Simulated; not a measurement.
# K2F6Cu2, r2SCAN: a self-consistent calculation at fixed positions

Program: an electronic-structure code (development build), plane waves with its own PAW datasets. The cell is strained, with displaced atoms. It was generated, and needn't be a real material.

## Input

Lengths are in Å, energies in eV and positions fractional. Keys for the starting density, mixing and convergence are left out.

```yaml
crystal:
  lattice:
    - [-2.960776, 2.977046, 4.036413]
    - [2.856456, -2.92455, 3.91924]
    - [2.98996, 2.953734, -3.997188]
  atoms:
    - { symbol: K, position: [0.981157, 0.013936, 0.983939] }
    - { symbol: K, position: [0.495092, 0.491709, 0.008891] }
    - { symbol: F, position: [0.729307, 0.230418, 0.931784] }
    - { symbol: F, position: [0.237187, 0.292099, 0.526502] }
    - { symbol: F, position: [0.269239, 0.748982, 0.03303] }
    - { symbol: F, position: [0.767064, 0.723078, 0.4906] }
    - { symbol: Cu, position: [0.508002, 0.021205, 0.496257] }
    - { symbol: Cu, position: [0.968339, 0.508066, 0.502872] }
    - { symbol: F, position: [0.731523, 0.264301, 0.501648] }
    - { symbol: F, position: [0.294444, 0.769508, 0.544621] }
kpoints:
  mp_grid: { grid: [4, 4, 4], shift: [0.0, 0.0, 0.0] }
magnetization:
  spin_polarized: false
scf:
  occupations: { method: fermi_dirac }
  lower_state_search: "off"
hamiltonian:
  pseudopotentials: { kind: paw }
  xc: r2scan
basis:
  ecutwfc: 500
```

## Result

- Free energy: -21204.0335 eV per cell, -2120.4033 eV per atom (its zero depends on the PAW datasets)
- Energy extrapolated to zero smearing: -21203.9915 eV per cell
- Valence electrons: 98
- k-points at the start of the run: 36
- Spin: not polarised

Electrons near each atom are the smooth valence density's integral over a sphere (radii in Å: K 1.40, F 0.96, Cu 1.40). The spheres may overlap, only waves up to 11 Å⁻¹ are summed, and the values aren't ionic charges.

| Atom | Electrons |
|---|---|
| K 1 | 8.44 |
| K 2 | 8.64 |
| F 3 | 6.86 |
| F 4 | 6.79 |
| F 5 | 6.80 |
| F 6 | 6.90 |
| Cu 7 | 19.11 |
| Cu 8 | 19.10 |
| F 9 | 6.74 |
| F 10 | 6.67 |

Long-wave Fourier components of the smooth valence density, as the integral over the cell of the density times exp(-iG·r), in electrons:

| h k l | d, Å | Re | Im |
|---|---|---|---|
| 1 0 0 | 4.785 | -3.31 | 4.79 |
| 1 0 -1 | 4.771 | 0.96 | -5.51 |
| 0 1 -1 | 4.724 | -0.33 | 0.22 |
| 0 1 0 | 4.651 | -1.99 | -2.10 |
| 0 0 1 | 4.184 | -32.3 | 3.98 |
| 1 -1 0 | 4.142 | -31.7 | -3.29 |
| 1 1 -1 | 3.977 | 56.1 | -0.26 |
| 1 -1 1 | 2.965 | 27.3 | 4.35 |
| 1 -1 -1 | 2.922 | 28.1 | 8.04 |
| 2 0 -1 | 2.910 | -7.07 | -1.59 |
| 1 1 -2 | 2.896 | -8.34 | -0.08 |
| 1 1 0 | 2.869 | -7.77 | 0.45 |
| 0 2 -1 | 2.829 | -7.69 | 3.37 |
| 0 1 -2 | 2.519 | -8.02 | -3.70 |

This state isn't known to be the ground state.
